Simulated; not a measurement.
# Cu4H4CrAs, a composed functional: a self-consistent calculation at fixed positions

Program: an electronic-structure code (development build), plane waves with its own PAW datasets. The cell is a stack of two films. It was generated, and needn't be a real material.

## Input

Lengths are in Å, energies in eV and positions fractional. Keys for the starting density, mixing and convergence are left out.

```yaml
crystal:
  lattice:
    - [3.031601, -0.005804, -0.011743]
    - [-0.007435, 3.875001, -0.0165]
    - [-0.032517, -0.035665, 8.39265]
  atoms:
    - { symbol: Cu, position: [0.847775, 0.475886, 0.104284] }
    - { symbol: Cu, position: [0.353709, 0.462375, 0.432817] }
    - { symbol: Cu, position: [0.369519, 0.00051, 0.222831] }
    - { symbol: Cu, position: [0.859427, 0.978506, 0.545938] }
    - { symbol: H, position: [0.853502, 0.102817, 0.111209] }
    - { symbol: H, position: [0.341257, 0.107961, 0.433912] }
    - { symbol: H, position: [0.373837, 0.619788, 0.216654] }
    - { symbol: H, position: [0.860524, 0.59741, 0.549269] }
    - { symbol: Cr, position: [0.300452, 0.157926, 0.90349] }
    - { symbol: As, position: [0.766704, 0.629113, 0.750792] }
kpoints:
  mp_grid: { grid: [6, 5, 2], shift: [0.5, 0.0, 0.5] }
magnetization:
  spin_polarized: false
scf:
  occupations: { method: fermi_dirac, width: 0.0251 }
  lower_state_search: "off"
hamiltonian:
  pseudopotentials: { kind: paw }
  xc: { exchange: r2scan, correlation: pbe }
basis:
  ecutwfc: 500
```

## Result

- Free energy: -34827.0752 eV per cell, -3482.7075 eV per atom (its zero depends on the PAW datasets)
- Energy extrapolated to zero smearing: -34827.0698 eV per cell
- Valence electrons: 109
- k-points at the start of the run: 30
- Spin: not polarised

Electrons near each atom are the smooth valence density's integral over a sphere (radii in Å: Cu 1.40, H 0.66, Cr 1.40, As 1.40). The spheres may overlap, only waves up to 11 Å⁻¹ are summed, and the values aren't ionic charges.

| Atom | Electrons |
|---|---|
| Cu 1 | 18.91 |
| Cu 2 | 19.01 |
| Cu 3 | 18.99 |
| Cu 4 | 19.03 |
| H 5 | 0.76 |
| H 6 | 0.84 |
| H 7 | 0.76 |
| H 8 | 0.79 |
| Cr 9 | 13.06 |
| As 10 | 14.27 |

Long-wave Fourier components of the smooth valence density, as its integral over the cell times exp(-iG·r), in electrons:

| h k l | d, Å | Re | Im |
|---|---|---|---|
| 0 0 1 | 8.392 | -6.49 | -11.4 |
| 0 0 2 | 4.196 | 5.91 | -8.36 |
| 0 1 0 | 3.875 | -1.58 | -4.76 |
| 0 1 -1 | 3.530 | 1.17 | -7.81 |
| 0 1 1 | 3.507 | -12.3 | -7.86 |
| 1 0 0 | 3.031 | -3.04 | 2.02 |
| 0 1 -2 | 2.859 | -14.4 | -6.98 |
| 1 0 -1 | 2.858 | 18.1 | -10.0 |
| 1 0 1 | 2.844 | -14.3 | 11.1 |
| 0 1 2 | 2.835 | 3.18 | -15.6 |
| 0 0 3 | 2.797 | -29.3 | -4.57 |
| 1 0 -2 | 2.466 | -17.6 | 20.3 |
| 1 0 2 | 2.448 | 39.1 | -15.1 |
| 1 -1 0 | 2.392 | 12.2 | -14.4 |

This state isn't known to be the ground state.
